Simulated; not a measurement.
# Mn2As2, r2SCAN: a self-consistent calculation at fixed positions

Program: an electronic-structure code (development build), plane waves with its own PAW datasets. The cell is a known structure type with other elements put in, at an estimated volume. It was generated, and needn't be a real material.

## Input

Lengths are in Å, energies in eV and positions fractional. Keys for the starting density, mixing and convergence are left out.

```yaml
crystal:
  lattice:
    - [2.75470015, 2.75470015, 0.0]
    - [-2.75470015, 2.75470015, 0.0]
    - [0.0, 0.0, 5.50940029]
  atoms:
    - { symbol: Mn, position: [0.0, 0.0, 0.0], spin: 4.0 }
    - { symbol: Mn, position: [0.5, 0.5, 0.5], spin: 4.0 }
    - { symbol: As, position: [0.5, 0.0, 0.25] }
    - { symbol: As, position: [0.0, 0.5, 0.75] }
kpoints:
  mp_grid: { grid: [5, 5, 3], shift: [0.0, 0.0, 0.0] }
magnetization:
  spin_polarized: true
scf:
  occupations: { method: gaussian, width: 0.0231 }
hamiltonian:
  pseudopotentials: { kind: paw }
  xc: r2scan
basis:
  ecutwfc: 500
```

## Result

- Free energy: -17537.5538 eV per cell, -4384.3885 eV per atom (its zero depends on the PAW datasets)
- Energy extrapolated to zero smearing: -17537.5535 eV per cell
- Valence electrons: 60
- k-points at the start of the run: 12
- Spin: collinear
- Total spin moment of the cell: about 8.0 μB

Electrons near each atom are the smooth valence density's integral over a sphere (radii in Å: Mn 1.40, As 1.40). The spheres may overlap, only waves up to 11 Å⁻¹ are summed, and the values aren't ionic charges. The spin moments are the program's own, from other spheres that don't overlap.

| Atom | Electrons | Spin moment, μB |
|---|---|---|
| Mn 1 | 14.38 | 3.77 |
| Mn 2 | 14.38 | 3.77 |
| As 3 | 14.41 | -0.17 |
| As 4 | 14.41 | -0.17 |

Long-wave Fourier components of the smooth valence density, as its integral over the cell times exp(-iG·r), in electrons:

| h k l | d, Å | Re | Im |
|---|---|---|---|
| 0 1 1 | 3.181 | 21.3 | -21.0 |
| 0 1 -1 | 3.181 | 21.3 | 21.0 |
| 1 0 1 | 3.181 | 21.3 | 21.0 |
| 1 0 -1 | 3.181 | 21.3 | -21.0 |
| 1 1 0 | 2.755 | 0.56 | 0.00 |
| 1 -1 0 | 2.755 | 0.56 | 0.00 |
| 0 0 2 | 2.755 | 0.55 | 0.00 |
| 0 2 0 | 1.948 | 28.5 | 0.00 |
| 2 0 0 | 1.948 | 28.5 | 0.00 |
| 1 1 2 | 1.948 | 28.5 | 0.00 |
| 1 1 -2 | 1.948 | 28.5 | 0.00 |
| 1 -1 2 | 1.948 | 28.5 | 0.00 |
| 1 -1 -2 | 1.948 | 28.5 | 0.00 |
| 1 2 1 | 1.661 | 12.1 | 11.5 |

This state isn't known to be the ground state.
